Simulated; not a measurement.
# Cu2Cr2S4, r2SCAN +U: a self-consistent calculation at fixed positions

Program: an electronic-structure code (development build), plane waves with its own PAW datasets. The cell is a known structure type with other elements put in, then strained and with its atoms displaced. It was generated, and needn't be a real material.

## Input

Lengths are in Å, energies in eV and positions fractional. Keys for the starting density, mixing and convergence are left out.

```yaml
crystal:
  lattice:
    - [0.107826, 5.215893, -0.054054]
    - [5.150984, 0.107826, 0.069165]
    - [2.561687, 2.714782, -5.1764]
  atoms:
    - { symbol: Cu, position: [0.018693, 0.024207, 0.988895], spin: 1.0 }
    - { symbol: Cu, position: [0.77276, 0.244491, 0.462182], spin: -1.0 }
    - { symbol: Cr, position: [0.531509, 0.501386, 0.970445], spin: 3.0 }
    - { symbol: Cr, position: [0.23057, 0.773282, 0.503607], spin: -3.0 }
    - { symbol: S, position: [0.362857, 0.372305, 0.751386] }
    - { symbol: S, position: [0.65044, 0.075422, 0.243944] }
    - { symbol: S, position: [0.847329, 0.841267, 0.78323] }
    - { symbol: S, position: [0.174402, 0.624022, 0.22986] }
kpoints:
  mp_grid: { grid: [4, 4, 4], shift: [0.5, 0.0, 0.0] }
magnetization:
  spin_polarized: true
scf:
  occupations: { method: fermi_dirac, width: 0.0516 }
hamiltonian:
  pseudopotentials: { kind: paw }
  xc: r2scan
  hubbard:
    projectors: all-electron-ortho-atomic
    sites:
      - { species: Cr, l: d, u_eff: 2.63 }
      - { species: Cu, l: d, u_eff: 3.81 }
basis:
  ecutwfc: 500
```

## Result

- Free energy: -23650.3150 eV per cell, -2956.2894 eV per atom (its zero depends on the PAW datasets)
- Energy extrapolated to zero smearing: -23650.3048 eV per cell
- Valence electrons: 90
- k-points at the start of the run: 32
- Spin: collinear
- Total spin moment of the cell: about -6.0 μB

Electrons near each atom are the smooth valence density's integral over a sphere (radii in Å: Cu 1.40, Cr 1.40, S 1.32). The spheres may overlap, only waves up to 11 Å⁻¹ are summed, and the values aren't ionic charges. The spin moments are the program's own, from other spheres that don't overlap.

| Atom | Electrons | Spin moment, μB |
|---|---|---|
| Cu 1 | 19.26 | 0.12 |
| Cu 2 | 18.64 | 0.08 |
| Cr 3 | 13.87 | -2.68 |
| Cr 4 | 13.61 | -2.95 |
| S 5 | 5.64 | 0.16 |
| S 6 | 5.81 | 0.15 |
| S 7 | 5.81 | 0.16 |
| S 8 | 5.59 | 0.17 |

Long-wave Fourier components of the smooth valence density, as the integral over the cell of the density times exp(-iG·r), in electrons:

| h k l | d, Å | Re | Im |
|---|---|---|---|
| 0 0 1 | 5.182 | 1.98 | -0.47 |
| 1 0 1 | 4.697 | 5.91 | -5.41 |
| 0 1 0 | 4.660 | 7.41 | -6.27 |
| 1 0 0 | 4.617 | 8.26 | 5.43 |
| 0 1 1 | 4.560 | -0.20 | 1.01 |
| 1 1 1 | 3.741 | -0.25 | -5.87 |
| 1 -1 0 | 3.587 | 0.94 | 1.37 |
| 1 1 0 | 3.039 | 46.5 | 2.80 |
| 1 1 2 | 3.027 | 47.5 | -6.47 |
| 1 -1 1 | 2.997 | 49.6 | 14.9 |
| 1 0 2 | 2.908 | 0.84 | 3.69 |
| 0 1 -1 | 2.905 | 6.64 | 5.12 |
| 1 -1 -1 | 2.904 | 43.1 | -16.4 |
| 1 0 -1 | 2.851 | -0.35 | -3.56 |

This state isn't known to be the ground state.
